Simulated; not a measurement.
# Ga3LaPd2, ωPBEh: a self-consistent calculation at fixed positions

Program: an electronic-structure code (development build), plane waves with its own PAW datasets. The cell is strained, with displaced atoms. It was generated, and needn't be a real material.

## Input

Lengths are in Å, energies in eV and positions fractional. Keys for the starting density, mixing and convergence are left out.

```yaml
crystal:
  lattice:
    - [5.404672, 0.040033, 0.009785]
    - [-2.667666, 4.624619, 0.007813]
    - [0.007685, 0.011523, 4.223175]
  atoms:
    - { symbol: Ga, position: [0.538205, 0.008277, 0.513304] }
    - { symbol: Ga, position: [0.455118, 0.468076, 0.536606] }
    - { symbol: Ga, position: [0.005384, 0.506928, 0.517203] }
    - { symbol: La, position: [0.009021, 0.954202, 0.041089] }
    - { symbol: Pd, position: [0.341661, 0.722872, 0.945567] }
    - { symbol: Pd, position: [0.618885, 0.306415, 0.039845] }
kpoints:
  mp_grid: { grid: [2, 2, 3], shift: [0, 0, 0] }
magnetization:
  spin_polarized: false
scf:
  occupations: { method: gaussian, width: 0.1768 }
hamiltonian:
  pseudopotentials: { kind: paw }
  xc: wpbeh
basis:
  ecutwfc: 420
```

## Result

The hybrid ran on the mesh above. Its free energy and density were then corrected to a 4×4×4 mesh, by adding the change that a PBE run showed between the two meshes.

- Free energy: -31550.0177 eV per cell, -5258.3363 eV per atom (its zero depends on the PAW datasets)
- Valence electrons: 86
- k-points at the start of the run: 8
- Spin: not polarised

Electrons near each atom are the smooth valence density's integral over a sphere (radii in Å: Ga 1.40, La 1.40, Pd 1.40). The spheres may overlap, only waves up to 11 Å⁻¹ are summed, and the values aren't ionic charges.

| Atom | Electrons |
|---|---|
| Ga 1 | 12.46 |
| Ga 2 | 12.24 |
| Ga 3 | 12.23 |
| La 4 | 8.27 |
| Pd 5 | 17.71 |
| Pd 6 | 17.61 |

Long-wave Fourier components of the smooth valence density, as its integral over the cell times exp(-iG·r), in electrons:

| h k l | d, Å | Re | Im |
|---|---|---|---|
| 1 0 0 | 4.702 | -22.4 | -3.60 |
| 0 1 0 | 4.644 | -11.8 | 0.38 |
| 1 -1 0 | 4.641 | -21.0 | -3.17 |
| 0 0 1 | 4.223 | 2.11 | 4.10 |
| 1 0 1 | 3.151 | 3.61 | -4.12 |
| 0 1 1 | 3.133 | 0.66 | 0.30 |
| 1 0 -1 | 3.133 | -8.11 | 1.68 |
| 1 -1 1 | 3.124 | -5.86 | -9.40 |
| 1 -1 -1 | 3.123 | 6.55 | -4.36 |
| 0 1 -1 | 3.116 | 12.9 | 6.25 |
| 1 1 0 | 2.704 | 13.3 | 8.48 |
| 2 -1 0 | 2.702 | 14.2 | -0.54 |
| 1 -2 0 | 2.669 | 13.0 | 6.83 |
| 2 0 0 | 2.351 | 20.6 | -0.98 |

This state isn't known to be the ground state.
